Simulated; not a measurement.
# Cl6Si2, PBE: a self-consistent calculation at fixed positions

Program: an electronic-structure code (development build), plane waves with its own PAW datasets. The cell is a known structure type with other elements put in, then strained and with its atoms displaced. It was generated, and needn't be a real material.

## Input

Lengths are in Å, energies in eV and positions fractional. Keys for the starting density, mixing and convergence are left out.

```yaml
crystal:
  lattice:
    - [3.140078, 5.512668, -0.009692]
    - [-3.142567, 5.514105, -0.03235]
    - [0.024409, -0.026149, 6.868905]
  atoms:
    - { symbol: Cl, position: [0.071694, 0.326269, 0.222469] }
    - { symbol: Cl, position: [0.616276, 0.409259, 0.760549] }
    - { symbol: Cl, position: [0.602177, 0.079406, 0.235205] }
    - { symbol: Cl, position: [0.996527, 0.684661, 0.782842] }
    - { symbol: Cl, position: [0.32411, 0.617789, 0.239853] }
    - { symbol: Cl, position: [0.363631, 0.969813, 0.749273] }
    - { symbol: Si, position: [0.345921, 0.341235, 0.249392] }
    - { symbol: Si, position: [0.648684, 0.713742, 0.74301] }
kpoints:
  mp_grid: { grid: [4, 4, 3], shift: [0.0, 0.0, 0.5] }
magnetization:
  spin_polarized: false
scf:
  occupations: { method: fermi_dirac }
  lower_state_search: "off"
hamiltonian:
  pseudopotentials: { kind: paw }
  xc: pbe
total_charge: 1
basis:
  ecutwfc: 420
```

## Result

- Free energy: -7749.6214 eV per cell, -968.7027 eV per atom (its zero depends on the PAW datasets)
- Energy extrapolated to zero smearing: -7749.5428 eV per cell
- Valence electrons: 49
- k-points at the start of the run: 26
- Spin: not polarised

Electrons near each atom are the smooth valence density's integral over a sphere (radii in Å: Cl 1.28, Si 1.40). The spheres may overlap, only waves up to 11 Å⁻¹ are summed, and the values aren't ionic charges.

| Atom | Electrons |
|---|---|
| Cl 1 | 6.45 |
| Cl 2 | 6.25 |
| Cl 3 | 6.62 |
| Cl 4 | 6.18 |
| Cl 5 | 6.55 |
| Cl 6 | 6.52 |
| Si 7 | 6.59 |
| Si 8 | 4.65 |

Long-wave Fourier components of the smooth valence density, as its integral over the cell times exp(-iG·r), in electrons:

| h k l | d, Å | Re | Im |
|---|---|---|---|
| 0 0 1 | 6.869 | 3.45 | 0.19 |
| 1 1 0 | 5.513 | -3.83 | 3.57 |
| 0 1 0 | 5.460 | -5.38 | -0.36 |
| 1 0 0 | 5.458 | -7.04 | -4.46 |
| 1 1 -1 | 4.316 | -7.94 | -0.22 |
| 0 1 -1 | 4.295 | 8.89 | -1.19 |
| 1 1 1 | 4.284 | 6.77 | 2.39 |
| 1 0 1 | 4.278 | -5.46 | -0.62 |
| 1 0 -1 | 4.268 | 7.70 | -0.03 |
| 0 1 1 | 4.253 | -10.6 | 0.74 |
| 0 0 2 | 3.434 | -26.7 | -0.72 |
| 1 2 0 | 3.173 | -8.82 | 0.17 |
| 2 1 0 | 3.172 | -7.77 | 1.65 |
| 1 -1 0 | 3.141 | -5.93 | -1.12 |

This state isn't known to be the ground state.
